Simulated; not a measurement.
# SrPdSn3Sb, PBE: a self-consistent calculation at fixed positions

Program: an electronic-structure code (development build), plane waves with its own PAW datasets. The cell is a crystal's, with a point defect. It was generated, and needn't be a real material.

## Input

Lengths are in Å, energies in eV and positions fractional. Keys for the starting density, mixing and convergence are left out.

```yaml
crystal:
  lattice:
    - [0.012599, 5.338759, 0.013304]
    - [5.22679, 0.012599, 0.00982]
    - [2.608183, 2.660084, -6.126592]
  atoms:
    - { symbol: Sr, position: [0.998542, 0.977922, 0.995473] }
    - { symbol: Pd, position: [0.64817, 0.643708, 0.725392] }
    - { symbol: Sn, position: [0.744004, 0.240739, 0.515748] }
    - { symbol: Sn, position: [0.226028, 0.743505, 0.52778] }
    - { symbol: Sn, position: [0.404007, 0.418831, 0.179953] }
    - { symbol: Sb, position: [0.311091, 0.354899, 0.524292] }
kpoints:
  mp_grid: { grid: [4, 4, 3], shift: [0.0, 0.0, 0.0] }
magnetization:
  spin_polarized: false
scf:
  occupations: { method: fermi_dirac, width: 0.1368 }
  lower_state_search: "off"
hamiltonian:
  pseudopotentials: { kind: paw }
  xc: pbe
basis:
  ecutwfc: 420
```

## Result

- Free energy: -35066.2468 eV per cell, -5844.3745 eV per atom (its zero depends on the PAW datasets)
- Energy extrapolated to zero smearing: -35066.1618 eV per cell
- Valence electrons: 85
- k-points at the start of the run: 26
- Spin: not polarised

Electrons near each atom are the smooth valence density's integral over a sphere (radii in Å: Sr 1.40, Pd 1.40, Sn 1.40, Sb 1.40). The spheres may overlap, only waves up to 11 Å⁻¹ are summed, and the values aren't ionic charges.

| Atom | Electrons |
|---|---|
| Sr 1 | 7.97 |
| Pd 2 | 17.15 |
| Sn 3 | 12.43 |
| Sn 4 | 12.78 |
| Sn 5 | 12.57 |
| Sb 6 | 14.32 |

Long-wave Fourier components of the smooth valence density, as its integral over the cell times exp(-iG·r), in electrons:

| h k l | d, Å | Re | Im |
|---|---|---|---|
| 0 0 1 | 6.138 | -26.1 | 10.6 |
| 1 0 0 | 4.905 | -14.5 | -5.03 |
| 1 0 1 | 4.887 | -7.65 | 5.32 |
| 0 1 0 | 4.816 | -19.2 | -1.94 |
| 0 1 1 | 4.803 | -4.95 | 4.77 |
| 1 1 1 | 3.744 | 13.3 | -10.5 |
| 1 -1 0 | 3.726 | 19.5 | 1.73 |
| 1 0 -1 | 3.256 | 17.9 | 5.95 |
| 1 0 2 | 3.240 | 9.30 | -5.41 |
| 0 1 -1 | 3.228 | 21.3 | 6.28 |
| 0 1 2 | 3.216 | 10.2 | -3.01 |
| 1 1 0 | 3.205 | 17.7 | 7.11 |
| 1 1 2 | 3.187 | 22.6 | 12.4 |
| 1 -1 -1 | 3.186 | 13.7 | -5.61 |

This state isn't known to be the ground state.
